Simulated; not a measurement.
# Cl6Al2SnSrLi2Si4, a composed functional: a self-consistent calculation at fixed positions

Program: an electronic-structure code (development build), plane waves with its own PAW datasets. The cell is a stack of two films. It was generated, and needn't be a real material.

## Input

Lengths are in Å, energies in eV and positions fractional. Keys for the starting density, mixing and convergence are left out.

```yaml
crystal:
  lattice:
    - [5.917452, 0.007953, -0.052065]
    - [-2.710559, -5.143638, 0.026402]
    - [-0.100852, -0.005703, 11.336864]
  atoms:
    - { symbol: Cl, position: [0.090525, 0.661984, 0.379859] }
    - { symbol: Cl, position: [0.407332, 0.99699, 0.152705] }
    - { symbol: Cl, position: [0.815836, 0.652373, 0.14798] }
    - { symbol: Cl, position: [0.42374, 0.31272, 0.352779] }
    - { symbol: Cl, position: [0.061606, 0.255101, 0.133317] }
    - { symbol: Cl, position: [0.767199, 0.999239, 0.372005] }
    - { symbol: Al, position: [0.749573, 0.279865, 0.27932] }
    - { symbol: Al, position: [0.082651, 0.972892, 0.24372] }
    - { symbol: Sn, position: [0.6055, 0.570093, 0.712606] }
    - { symbol: Sr, position: [0.887196, 0.299949, 0.921992] }
    - { symbol: Li, position: [0.973151, 0.199, 0.604736] }
    - { symbol: Li, position: [0.212185, 0.92478, 0.832443] }
    - { symbol: Si, position: [0.631462, 0.921099, 0.754108] }
    - { symbol: Si, position: [0.42315, 0.328869, 0.876428] }
    - { symbol: Si, position: [0.398355, 0.426491, 0.563445] }
    - { symbol: Si, position: [0.010843, 0.584843, 0.708542] }
kpoints:
  mp_grid: { grid: [4, 4, 2], shift: [0.5, 0.0, 0.0] }
magnetization:
  spin_polarized: false
scf:
  occupations: { method: fermi_dirac }
  lower_state_search: "off"
hamiltonian:
  pseudopotentials: { kind: paw }
  xc: { exchange: r2scan, correlation: pbe }
basis:
  ecutwfc: 500
```

## Result

- Free energy: -20140.7269 eV per cell, -1258.7954 eV per atom (its zero depends on the PAW datasets)
- Energy extrapolated to zero smearing: -20140.6160 eV per cell
- Valence electrons: 94
- k-points at the start of the run: 16
- Spin: not polarised

Electrons near each atom are the smooth valence density's integral over a sphere (radii in Å: Cl 1.28, Al 1.40, Sn 1.40, Sr 1.40, Li 1.40, Si 1.40). The spheres may overlap, only waves up to 11 Å⁻¹ are summed, and the values aren't ionic charges.

| Atom | Electrons |
|---|---|
| Cl 1 | 6.29 |
| Cl 2 | 6.41 |
| Cl 3 | 6.41 |
| Cl 4 | 6.41 |
| Cl 5 | 6.44 |
| Cl 6 | 6.43 |
| Al 7 | 2.68 |
| Al 8 | 2.96 |
| Sn 9 | 13.39 |
| Sr 10 | 8.23 |
| Li 11 | 2.89 |
| Li 12 | 3.11 |
| Si 13 | 3.68 |
| Si 14 | 3.40 |
| Si 15 | 3.68 |
| Si 16 | 3.31 |

Long-wave Fourier components of the smooth valence density, as its integral over the cell times exp(-iG·r), in electrons:

| h k l | d, Å | Re | Im |
|---|---|---|---|
| 0 0 1 | 11.335 | 1.04 | -2.47 |
| 0 0 2 | 5.668 | -19.3 | 1.24 |
| 1 0 0 | 5.231 | 0.30 | 9.25 |
| 0 1 0 | 5.140 | -9.34 | -6.67 |
| 1 -1 0 | 5.023 | 5.93 | -2.55 |
| 1 0 -1 | 4.777 | 12.5 | 9.44 |
| 1 0 1 | 4.722 | -0.97 | -6.92 |
| 0 1 1 | 4.683 | -0.01 | -19.5 |
| 0 1 -1 | 4.679 | 6.88 | 6.47 |
| 1 -1 -1 | 4.619 | -3.83 | -7.89 |
| 1 -1 1 | 4.566 | -10.0 | 5.68 |
| 1 0 -2 | 3.873 | 8.09 | -6.57 |
| 1 0 2 | 3.815 | 10.0 | -2.43 |
| 0 1 2 | 3.809 | 8.07 | -5.34 |

This state isn't known to be the ground state.
